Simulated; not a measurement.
# Ba2Fe4S6, r2SCAN: a self-consistent calculation at fixed positions

Program: an electronic-structure code (development build), plane waves with its own PAW datasets. The cell matches entry 1527523 of the Crystallography Open Database, at 1.000 times its volume per atom.

## Input

Lengths are in Å, energies in eV and positions fractional. Keys for the starting density, mixing and convergence are left out.

```yaml
crystal:
  lattice:
    - [4.391156, 5.608741, 0.0]
    - [4.391156, -5.608741, 0.0]
    - [0.0, 0.0, -5.285285]
  atoms:
    - { symbol: Ba, position: [0.6859, 0.3141, 0.75] }
    - { symbol: Ba, position: [0.3141, 0.6859, 0.25] }
    - { symbol: Fe, position: [0.8464, 0.8464, 0.0] }
    - { symbol: Fe, position: [0.1536, 0.1536, 0.5] }
    - { symbol: Fe, position: [0.1536, 0.1536, 0.0] }
    - { symbol: Fe, position: [0.8464, 0.8464, 0.5] }
    - { symbol: S, position: [0.5842, 0.8306, 0.75] }
    - { symbol: S, position: [0.4158, 0.1694, 0.25] }
    - { symbol: S, position: [0.8306, 0.5842, 0.25] }
    - { symbol: S, position: [0.1694, 0.4158, 0.75] }
    - { symbol: S, position: [0.1147, 0.8853, 0.75] }
    - { symbol: S, position: [0.8853, 0.1147, 0.25] }
kpoints:
  mp_grid: { grid: [3, 3, 4], shift: [0.5, 0.5, 0.0] }
magnetization:
  spin_polarized: false
scf:
  occupations: { method: fermi_dirac, width: 0.0263 }
  lower_state_search: "off"
hamiltonian:
  pseudopotentials: { kind: paw }
  xc: r2scan
basis:
  ecutwfc: 500
```

## Result

- Free energy: -35317.5277 eV per cell, -2943.1273 eV per atom (its zero depends on the PAW datasets)
- Energy extrapolated to zero smearing: -35317.5220 eV per cell
- Valence electrons: 120
- k-points at the start of the run: 12
- Spin: not polarised

Electrons near each atom are the smooth valence density's integral over a sphere (radii in Å: Ba 1.40, Fe 1.40, S 1.32). The spheres may overlap, only waves up to 11 Å⁻¹ are summed, and the values aren't ionic charges.

| Atom | Electrons |
|---|---|
| Ba 1 | 7.29 |
| Ba 2 | 7.29 |
| Fe 3 | 16.00 |
| Fe 4 | 16.00 |
| Fe 5 | 16.00 |
| Fe 6 | 16.00 |
| S 7 | 5.39 |
| S 8 | 5.39 |
| S 9 | 5.39 |
| S 10 | 5.39 |
| S 11 | 5.52 |
| S 12 | 5.52 |

Long-wave Fourier components of the smooth valence density, as its integral over the cell times exp(-iG·r), in electrons:

| h k l | d, Å | Re | Im |
|---|---|---|---|
| 0 1 0 | 6.915 | 31.5 | 0.00 |
| 1 0 0 | 6.915 | 31.5 | 0.00 |
| 1 -1 0 | 5.609 | 49.4 | 0.00 |
| 1 1 0 | 4.391 | -13.9 | 0.00 |
| 0 1 1 | 4.199 | 1.78 | 0.00 |
| 0 1 -1 | 4.199 | -1.78 | 0.00 |
| 1 0 1 | 4.199 | -1.78 | 0.00 |
| 1 0 -1 | 4.199 | 1.78 | 0.00 |
| 1 -1 1 | 3.846 | -0.56 | 0.00 |
| 1 -1 -1 | 3.846 | 0.56 | 0.00 |
| 0 2 0 | 3.458 | -22.6 | 0.00 |
| 2 0 0 | 3.458 | -22.6 | 0.00 |
| 1 -2 0 | 3.440 | 34.6 | 0.00 |
| 2 -1 0 | 3.440 | 34.6 | 0.00 |

This state isn't known to be the ground state.
